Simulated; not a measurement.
# Hf2Te2Ge2, PBEsol: a self-consistent calculation at fixed positions

Program: an electronic-structure code (development build), plane waves with its own PAW datasets. The cell matches entry 1538440 of the Crystallography Open Database, at 0.973 times its volume per atom.

## Input

Lengths are in Å, energies in eV and positions fractional. Keys for the starting density, mixing and convergence are left out.

```yaml
crystal:
  lattice:
    - [3.83511273, 0.0, 0.0]
    - [0.0, 3.83511273, 0.0]
    - [0.0, 0.0, 8.42337421]
  atoms:
    - { symbol: Hf, position: [0.0, 0.5, 0.241] }
    - { symbol: Hf, position: [0.5, 0.0, 0.759] }
    - { symbol: Te, position: [0.0, 0.5, 0.62] }
    - { symbol: Te, position: [0.5, 0.0, 0.38] }
    - { symbol: Ge, position: [0.0, 0.0, 0.0] }
    - { symbol: Ge, position: [0.5, 0.5, 0.0] }
kpoints:
  mp_grid: { grid: [5, 5, 2], shift: [0.5, 0.5, 0.5] }
magnetization:
  spin_polarized: false
scf:
  occupations: { method: fermi_dirac }
  lower_state_search: "off"
hamiltonian:
  pseudopotentials: { kind: paw }
  xc: pbesol
basis:
  ecutwfc: 420
```

## Result

- Free energy: -53510.4668 eV per cell, -8918.4111 eV per atom (its zero depends on the PAW datasets)
- Energy extrapolated to zero smearing: -53510.4269 eV per cell
- Valence electrons: 112
- k-points at the start of the run: 6
- Spin: not polarised

Electrons near each atom are the smooth valence density's integral over a sphere (radii in Å: Hf 1.40, Te 1.40, Ge 1.40). The spheres may overlap, only waves up to 11 Å⁻¹ are summed, and the values aren't ionic charges.

| Atom | Electrons |
|---|---|
| Hf 1 | 24.00 |
| Hf 2 | 24.00 |
| Te 3 | 14.26 |
| Te 4 | 14.26 |
| Ge 5 | 13.17 |
| Ge 6 | 13.17 |

Long-wave Fourier components of the smooth valence density, as its integral over the cell times exp(-iG·r), in electrons:

| h k l | d, Å | Re | Im |
|---|---|---|---|
| 0 0 1 | 8.423 | 7.70 | 0.00 |
| 0 0 2 | 4.212 | -17.0 | 0.00 |
| 0 1 1 | 3.490 | 0.00 | 23.4 |
| 0 1 -1 | 3.490 | 0.00 | -23.4 |
| 1 0 1 | 3.490 | 0.00 | -23.4 |
| 1 0 -1 | 3.490 | 0.00 | 23.4 |
| 0 1 2 | 2.836 | 0.00 | 21.6 |
| 0 1 -2 | 2.836 | 0.00 | -21.6 |
| 1 0 2 | 2.836 | 0.00 | -21.6 |
| 1 0 -2 | 2.836 | 0.00 | 21.6 |
| 0 0 3 | 2.808 | 24.1 | 0.00 |
| 1 1 0 | 2.712 | -31.2 | 0.00 |
| 1 -1 0 | 2.712 | -31.2 | 0.00 |
| 1 1 1 | 2.581 | 27.8 | 0.00 |

This state isn't known to be the ground state.
